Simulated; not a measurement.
# Mn2O2, PBE +U: a self-consistent calculation at fixed positions

Program: an electronic-structure code (development build), plane waves with its own PAW datasets. The cell is a known structure type with other elements put in, at an estimated volume. It was generated, and needn't be a real material.

## Input

Lengths are in Å, energies in eV and positions fractional. Keys for the starting density, mixing and convergence are left out.

```yaml
crystal:
  lattice:
    - [4.48873319, 2.2443666, 2.2443666]
    - [2.2443666, 4.48873319, 2.2443666]
    - [2.2443666, 2.2443666, 4.48873319]
  atoms:
    - { symbol: Mn, position: [0.0, 0.0, 0.0], spin: 5.0 }
    - { symbol: Mn, position: [0.5, 0.5, 0.5], spin: -5.0 }
    - { symbol: O, position: [0.25, 0.25, 0.25] }
    - { symbol: O, position: [0.75, 0.75, 0.75] }
kpoints:
  mp_grid: { grid: [7, 7, 7], shift: [0.5, 0.5, 0.5] }
magnetization:
  spin_polarized: true
scf:
  occupations: { method: gaussian, width: 0.0716 }
hamiltonian:
  pseudopotentials: { kind: paw }
  xc: pbe
  hubbard:
    projectors: all-electron-ortho-atomic
    sites: [{ species: Mn, l: d, u_eff: 4.51 }]
basis:
  ecutwfc: 420
```

## Result

- Free energy: -8931.0840 eV per cell, -2232.7710 eV per atom (its zero depends on the PAW datasets)
- Energy extrapolated to zero smearing: -8931.0840 eV per cell
- Valence electrons: 42
- k-points at the start of the run: 44
- Spin: collinear
- Total spin moment of the cell: about 0.0 μB

Electrons near each atom are the smooth valence density's integral over a sphere (radii in Å: Mn 1.40, O 0.95). The spheres may overlap, only waves up to 11 Å⁻¹ are summed, and the values aren't ionic charges. The spin moments are the program's own, from other spheres that don't overlap.

| Atom | Electrons | Spin moment, μB |
|---|---|---|
| Mn 1 | 14.08 | 4.28 |
| Mn 2 | 14.08 | -4.28 |
| O 3 | 5.68 | 0.00 |
| O 4 | 5.68 | 0.00 |

Long-wave Fourier components of the smooth valence density, as its integral over the cell times exp(-iG·r), in electrons:

| h k l | d, Å | Re | Im |
|---|---|---|---|
| 2 2 2 | 2.592 | 10.7 | 0.00 |
| 0 1 1 | 2.592 | 10.7 | 0.00 |
| 1 0 1 | 2.592 | 10.7 | 0.00 |
| 1 1 0 | 2.592 | 10.7 | 0.00 |
| 2 1 1 | 2.244 | 23.9 | 0.00 |
| 1 1 2 | 2.244 | 23.9 | 0.00 |
| 1 2 1 | 2.244 | 23.9 | 0.00 |
| 3 2 3 | 1.587 | 15.5 | 0.00 |
| 3 3 2 | 1.587 | 15.5 | 0.00 |
| 2 3 3 | 1.587 | 15.5 | 0.00 |
| 0 1 -1 | 1.587 | 15.5 | 0.00 |
| 1 0 -1 | 1.587 | 15.5 | 0.00 |
| 1 -1 0 | 1.587 | 15.5 | 0.00 |
| 3 3 4 | 1.353 | 6.20 | 0.00 |

This state isn't known to be the ground state.
